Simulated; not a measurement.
# Ni2GeMn, r2SCAN: a self-consistent calculation at fixed positions

Program: an electronic-structure code (development build), plane waves with its own PAW datasets. The cell is a known structure type with other elements put in, then strained and with its atoms displaced. It was generated, and needn't be a real material.

## Input

Lengths are in Å, energies in eV and positions fractional. Keys for the starting density, mixing and convergence are left out.

```yaml
crystal:
  lattice:
    - [0.004933, 2.96812, 2.952098]
    - [2.964004, 0.00904, 2.94799]
    - [2.968355, 2.968364, 0.00469]
  atoms:
    - { symbol: Ni, position: [0.237546, 0.279163, 0.252355] }
    - { symbol: Ni, position: [0.773899, 0.747852, 0.763488] }
    - { symbol: Ge, position: [0.44678, 0.528099, 0.528698] }
    - { symbol: Mn, position: [0.94515, 0.006403, 0.023152] }
kpoints:
  mp_grid: { grid: [5, 5, 5], shift: [0.5, 0.0, 0.0] }
magnetization:
  spin_polarized: false
scf:
  occupations: { method: fermi_dirac }
  lower_state_search: "off"
hamiltonian:
  pseudopotentials: { kind: paw }
  xc: r2scan
basis:
  ecutwfc: 500
```

## Result

- Free energy: -19895.9485 eV per cell, -4973.9871 eV per atom (its zero depends on the PAW datasets)
- Energy extrapolated to zero smearing: -19895.8165 eV per cell
- Valence electrons: 65
- k-points at the start of the run: 63
- Spin: not polarised

Electrons near each atom are the smooth valence density's integral over a sphere (radii in Å: Ni 1.38, Ge 1.40, Mn 1.40). The spheres may overlap, only waves up to 11 Å⁻¹ are summed, and the values aren't ionic charges.

| Atom | Electrons |
|---|---|
| Ni 1 | 17.86 |
| Ni 2 | 17.86 |
| Ge 3 | 13.22 |
| Mn 4 | 14.52 |

Long-wave Fourier components of the smooth valence density, as the integral over the cell of the density times exp(-iG·r), in electrons:

| h k l | d, Å | Re | Im |
|---|---|---|---|
| 1 1 1 | 3.423 | -0.73 | 2.27 |
| 0 0 1 | 3.416 | 1.92 | 0.18 |
| 1 0 0 | 3.416 | 4.08 | 0.27 |
| 0 1 0 | 3.409 | -1.82 | 1.61 |
| 0 1 1 | 2.964 | -7.71 | -1.65 |
| 1 0 1 | 2.964 | -7.15 | 5.87 |
| 1 1 0 | 2.948 | -7.62 | 7.94 |
| 1 1 2 | 2.099 | 36.4 | -6.17 |
| 2 1 1 | 2.093 | 35.0 | 1.65 |
| 1 -1 0 | 2.092 | 35.0 | 7.63 |
| 1 2 1 | 2.090 | 36.1 | -6.06 |
| 1 0 -1 | 2.090 | 35.1 | 7.65 |
| 0 1 -1 | 2.087 | 36.8 | 0.09 |
| 2 1 2 | 1.789 | 3.30 | 0.50 |

This state isn't known to be the ground state. Spin polarisation was switched off, and a magnetic state may lie much lower.
